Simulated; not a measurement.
# Na4S4C4N4, a composed functional: a self-consistent calculation at fixed positions

Program: an electronic-structure code (development build), plane waves with its own PAW datasets. The cell is a slab in vacuum. It was generated, and needn't be a real material.

## Input

Lengths are in Å, energies in eV and positions fractional. Keys for the starting density, mixing and convergence are left out.

```yaml
crystal:
  lattice:
    - [5.710117, 0.0, 0.0]
    - [0.0169, 13.468332, 0.0]
    - [0.0, 0.0, 16.080742]
  atoms:
    - { symbol: Na, position: [0.939163, 0.389986, 0.188166] }
    - { symbol: Na, position: [0.435587, 0.102465, 0.064801] }
    - { symbol: Na, position: [0.571303, 0.887124, 0.193959] }
    - { symbol: Na, position: [0.070816, 0.613471, 0.062705] }
    - { symbol: S, position: [0.109299, 0.183442, 0.189824] }
    - { symbol: S, position: [0.613197, 0.315513, 0.062205] }
    - { symbol: S, position: [0.390276, 0.681164, 0.191589] }
    - { symbol: S, position: [0.902313, 0.817147, 0.062177] }
    - { symbol: C, position: [0.880272, 0.112822, 0.1949] }
    - { symbol: C, position: [0.374546, 0.382975, 0.067345] }
    - { symbol: C, position: [0.632119, 0.613104, 0.191807] }
    - { symbol: C, position: [0.151125, 0.880403, 0.066466] }
    - { symbol: "N", position: [0.718552, 0.062779, 0.194776] }
    - { symbol: "N", position: [0.209276, 0.42723, 0.062202] }
    - { symbol: "N", position: [0.798461, 0.562909, 0.190375] }
    - { symbol: "N", position: [0.307435, 0.937155, 0.065696] }
kpoints:
  mp_grid: { grid: [3, 2, 1], shift: [0.5, 0.0, 0.0] }
magnetization:
  spin_polarized: false
scf:
  occupations: { method: fermi_dirac }
  lower_state_search: "off"
hamiltonian:
  pseudopotentials: { kind: paw }
  xc: { exchange: r2scan, correlation: pbe }
basis:
  ecutwfc: 500
```

## Result

- Free energy: -12128.9511 eV per cell, -758.0594 eV per atom (its zero depends on the PAW datasets)
- Energy extrapolated to zero smearing: -12128.9511 eV per cell
- Valence electrons: 96
- k-points at the start of the run: 4
- Spin: not polarised

Electrons near each atom are the smooth valence density's integral over a sphere (radii in Å: Na 1.40, S 1.32, C 1.06, N 1.02). The spheres may overlap, only waves up to 11 Å⁻¹ are summed, and the values aren't ionic charges.

| Atom | Electrons |
|---|---|
| Na 1 | 8.17 |
| Na 2 | 8.18 |
| Na 3 | 8.15 |
| Na 4 | 8.14 |
| S 5 | 5.73 |
| S 6 | 5.69 |
| S 7 | 5.66 |
| S 8 | 5.65 |
| C 9 | 4.99 |
| C 10 | 5.07 |
| C 11 | 4.84 |
| C 12 | 4.80 |
| N 13 | 5.42 |
| N 14 | 5.48 |
| N 15 | 5.36 |
| N 16 | 5.34 |

Long-wave Fourier components of the smooth valence density, as its integral over the cell times exp(-iG·r), in electrons:

| h k l | d, Å | Re | Im |
|---|---|---|---|
| 0 0 1 | 16.081 | 60.2 | -62.4 |
| 0 1 0 | 13.468 | 0.34 | 0.23 |
| 0 1 1 | 10.325 | 0.12 | -0.30 |
| 0 1 -1 | 10.325 | -0.19 | 0.40 |
| 0 0 2 | 8.040 | -2.19 | -62.0 |
| 0 1 2 | 6.904 | -0.40 | -0.01 |
| 0 1 -2 | 6.904 | -0.23 | -0.18 |
| 0 2 0 | 6.734 | 6.93 | 0.50 |
| 0 2 1 | 6.212 | 1.35 | -1.08 |
| 0 2 -1 | 6.212 | 7.31 | 8.76 |
| 1 0 0 | 5.710 | 0.18 | -0.51 |
| 1 0 1 | 5.381 | 7.10 | -8.45 |
| 1 0 -1 | 5.381 | -7.11 | -7.87 |
| 0 0 3 | 5.360 | -21.9 | -19.7 |

This state isn't known to be the ground state.
